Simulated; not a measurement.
# Sm2O2Gd2, a composed functional: a self-consistent calculation at fixed positions

Program: an electronic-structure code (development build), plane waves with its own PAW datasets. The cell is a known structure type with other elements put in, at an estimated volume. It was generated, and needn't be a real material.

## Input

Lengths are in Å, energies in eV and positions fractional. Keys for the starting density, mixing and convergence are left out.

```yaml
crystal:
  lattice:
    - [3.831287, 0.0, 0.0]
    - [0.0, 3.831287, 0.0]
    - [0.0, 0.0, 7.825628]
  atoms:
    - { symbol: Sm, position: [0.0, 0.5, 0.145] }
    - { symbol: Sm, position: [0.5, 0.0, 0.855] }
    - { symbol: O, position: [0.0, 0.0, 0.0] }
    - { symbol: O, position: [0.5, 0.5, 0.0] }
    - { symbol: Gd, position: [0.0, 0.5, 0.66] }
    - { symbol: Gd, position: [0.5, 0.0, 0.34] }
kpoints:
  mp_grid: { grid: [5, 5, 3], shift: [0.5, 0.5, 0.5] }
magnetization:
  spin_polarized: false
scf:
  occupations: { method: methfessel_paxton, width: 0.0119 }
  lower_state_search: "off"
hamiltonian:
  pseudopotentials: { kind: paw }
  xc: { exchange: { slater: 0.75, b88: 0.25 }, correlation: lyp }
basis:
  ecutwfc: 420
```

## Result

- Free energy: -35421.3248 eV per cell, -5903.5541 eV per atom (its zero depends on the PAW datasets)
- Energy extrapolated to zero smearing: -35421.3251 eV per cell
- Valence electrons: 80
- k-points at the start of the run: 12
- Spin: not polarised

Electrons near each atom are the smooth valence density's integral over a sphere (radii in Å: Sm 1.40, O 0.95, Gd 1.40). The spheres may overlap, only waves up to 11 Å⁻¹ are summed, and the values aren't ionic charges.

| Atom | Electrons |
|---|---|
| Sm 1 | 14.18 |
| Sm 2 | 14.18 |
| O 3 | 5.72 |
| O 4 | 5.72 |
| Gd 5 | 15.99 |
| Gd 6 | 15.99 |

Long-wave Fourier components of the smooth valence density, as its integral over the cell times exp(-iG·r), in electrons:

| h k l | d, Å | Re | Im |
|---|---|---|---|
| 0 0 1 | 7.826 | 11.5 | 0.00 |
| 0 0 2 | 3.913 | -6.18 | 0.00 |
| 0 1 1 | 3.441 | 0.00 | -4.17 |
| 0 1 -1 | 3.441 | 0.00 | 4.17 |
| 1 0 1 | 3.441 | 0.00 | 4.17 |
| 1 0 -1 | 3.441 | 0.00 | -4.17 |
| 0 1 2 | 2.737 | 0.00 | 32.8 |
| 0 1 -2 | 2.737 | 0.00 | -32.8 |
| 1 0 2 | 2.737 | 0.00 | -32.8 |
| 1 0 -2 | 2.737 | 0.00 | 32.8 |
| 1 1 0 | 2.709 | -26.4 | 0.00 |
| 1 -1 0 | 2.709 | -26.4 | 0.00 |
| 0 0 3 | 2.608 | 12.9 | 0.00 |
| 1 1 1 | 2.560 | 8.66 | 0.00 |

This state isn't known to be the ground state.
